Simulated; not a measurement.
# Na3F3O3Mo, PBE: a self-consistent calculation at fixed positions

Program: an electronic-structure code (development build), plane waves with its own PAW datasets. The cell is strained, with displaced atoms. It was generated, and needn't be a real material.

## Input

Lengths are in Å, energies in eV and positions fractional. Keys for the starting density, mixing and convergence are left out.

```yaml
crystal:
  lattice:
    - [0.000613, -3.164275, 4.540881]
    - [2.661476, -1.68639, -4.536389]
    - [5.726586, 0.002103, 0.002236]
  atoms:
    - { symbol: Na, position: [0.200981, 0.416583, 0.302288] }
    - { symbol: F, position: [0.834911, 0.990223, 0.70094] }
    - { symbol: F, position: [0.318189, 0.150855, 0.687901] }
    - { symbol: F, position: [0.11522, 0.473629, 0.684035] }
    - { symbol: O, position: [0.254587, 0.182791, 0.154223] }
    - { symbol: O, position: [0.695003, 0.972274, 0.158473] }
    - { symbol: O, position: [0.905163, 0.5892, 0.156391] }
    - { symbol: Mo, position: [0.979644, 0.007047, 0.00532] }
    - { symbol: Na, position: [0.70706, 0.45121, 0.824294] }
    - { symbol: Na, position: [0.49844, 0.039634, 0.455842] }
kpoints:
  mp_grid: { grid: [4, 5, 4], shift: [0.0, 0.5, 0.5] }
magnetization:
  spin_polarized: false
scf:
  occupations: { method: fermi_dirac }
  lower_state_search: "off"
hamiltonian:
  pseudopotentials: { kind: paw }
  xc: pbe
basis:
  ecutwfc: 420
```

## Result

- Free energy: -13550.1067 eV per cell, -1355.0107 eV per atom (its zero depends on the PAW datasets)
- Energy extrapolated to zero smearing: -13550.1067 eV per cell
- Valence electrons: 80
- k-points at the start of the run: 40
- Spin: not polarised

Electrons near each atom are the smooth valence density's integral over a sphere (radii in Å: Na 1.40, F 0.96, O 0.95, Mo 1.40). The spheres may overlap, only waves up to 11 Å⁻¹ are summed, and the values aren't ionic charges.

| Atom | Electrons |
|---|---|
| Na 1 | 8.68 |
| F 2 | 6.79 |
| F 3 | 6.75 |
| F 4 | 6.75 |
| O 5 | 5.75 |
| O 6 | 5.84 |
| O 7 | 5.69 |
| Mo 8 | 14.25 |
| Na 9 | 8.37 |
| Na 10 | 8.53 |

Long-wave Fourier components of the smooth valence density, as its integral over the cell times exp(-iG·r), in electrons:

| h k l | d, Å | Re | Im |
|---|---|---|---|
| 0 0 1 | 4.761 | 6.04 | 1.44 |
| 1 0 0 | 4.549 | 10.6 | -0.64 |
| 1 -1 0 | 4.539 | 8.45 | 2.21 |
| 0 1 1 | 4.535 | 5.05 | 1.87 |
| 0 1 0 | 3.978 | 9.58 | -14.9 |
| 1 0 1 | 3.978 | 7.48 | 10.9 |
| 1 -1 -1 | 3.977 | 8.75 | -5.88 |
| 1 0 -1 | 2.866 | 17.8 | 8.29 |
| 1 -1 1 | 2.862 | 19.3 | -3.46 |
| 0 1 2 | 2.860 | 16.6 | -3.56 |
| 2 -1 0 | 2.767 | 13.3 | 5.30 |
| 1 1 1 | 2.767 | 18.1 | 5.23 |
| 1 -2 -1 | 2.762 | 12.6 | 0.27 |
| 0 1 -1 | 2.454 | -1.83 | 3.57 |

This state isn't known to be the ground state.
